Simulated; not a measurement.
# CeO3Cr, PBE with spin-orbit coupling: a self-consistent calculation at fixed positions

Program: an electronic-structure code (development build), plane waves with its own PAW datasets. The cell is a known structure type with other elements put in, at an estimated volume. It was generated, and needn't be a real material.

## Input

Lengths are in Å, energies in eV and positions fractional. Keys for the starting density, mixing and convergence are left out.

```yaml
crystal:
  lattice:
    - [3.938035, 0.0, 0.0]
    - [0.0, 3.938035, 0.0]
    - [0.0, 0.0, 3.938035]
  atoms:
    - { symbol: Ce, position: [0.0, 0.0, 0.0], spin: 1, spin_axis: [0.0, 0.0, 1.0] }
    - { symbol: O, position: [0.5, 0.5, 0.0] }
    - { symbol: O, position: [0.0, 0.5, 0.5] }
    - { symbol: O, position: [0.5, 0.0, 0.5] }
    - { symbol: Cr, position: [0.5, 0.5, 0.5], spin: -3, spin_axis: [0.0, 0.0, 1.0] }
kpoints:
  mp_grid: { grid: [5, 5, 5], shift: [0.0, 0.0, 0.0] }
magnetization:
  noncollinear: true
  spin_orbit: true
scf:
  occupations: { method: fermi_dirac }
hamiltonian:
  pseudopotentials: { kind: paw_fr }
  xc: pbe
basis:
  ecutwfc: 420
```

## Result

- Free energy: -11667.1698 eV per cell, -2333.4340 eV per atom (its zero depends on the PAW datasets)
- Energy extrapolated to zero smearing: -11667.0714 eV per cell
- Valence electrons: 44
- k-points at the start of the run: 18
- Spin: spinor wavefunctions
- Total spin moment of the cell: about (0.0, 0.0, -2.1) μB

Electrons near each atom are the smooth valence density's integral over a sphere (radii in Å: Ce 1.40, O 0.95, Cr 1.40). The spheres may overlap, only waves up to 11 Å⁻¹ are summed, and the values aren't ionic charges. The spin moments are the program's own, under a smooth weight round each atom that overlaps its neighbours', so an atom can show some of a neighbour's spin and they needn't add up to the total.

| Atom | Electrons | Spin moment (x, y, z), μB |
|---|---|---|
| Ce 1 | 9.17 | 0.00, 0.00, 0.69 |
| O 2 | 5.70 | 0.00, 0.00, -0.28 |
| O 3 | 5.70 | 0.00, 0.00, -0.28 |
| O 4 | 5.70 | 0.00, 0.00, -0.28 |
| Cr 5 | 14.27 | 0.00, 0.00, -2.40 |

Long-wave Fourier components of the smooth valence density, as the integral over the cell of the density times exp(-iG·r), in electrons:

| h k l | d, Å | Re | Im |
|---|---|---|---|
| 0 0 1 | 3.938 | -9.32 | 0.00 |
| 0 1 0 | 3.938 | -9.31 | 0.00 |
| 1 0 0 | 3.938 | -9.31 | 0.00 |
| 0 1 1 | 2.785 | 8.58 | 0.00 |
| 0 1 -1 | 2.785 | 8.58 | 0.00 |
| 1 0 1 | 2.785 | 8.58 | 0.00 |
| 1 0 -1 | 2.785 | 8.58 | 0.00 |
| 1 1 0 | 2.785 | 8.59 | 0.00 |
| 1 -1 0 | 2.785 | 8.59 | 0.00 |
| 1 1 1 | 2.274 | 5.66 | 0.00 |
| 1 1 -1 | 2.274 | 5.66 | 0.00 |
| 1 -1 1 | 2.274 | 5.66 | 0.00 |
| 1 -1 -1 | 2.274 | 5.66 | 0.00 |
| 0 0 2 | 1.969 | 16.8 | 0.00 |

This state isn't known to be the ground state. An open f shell has many self-consistent states, and a run often ends in a higher one.
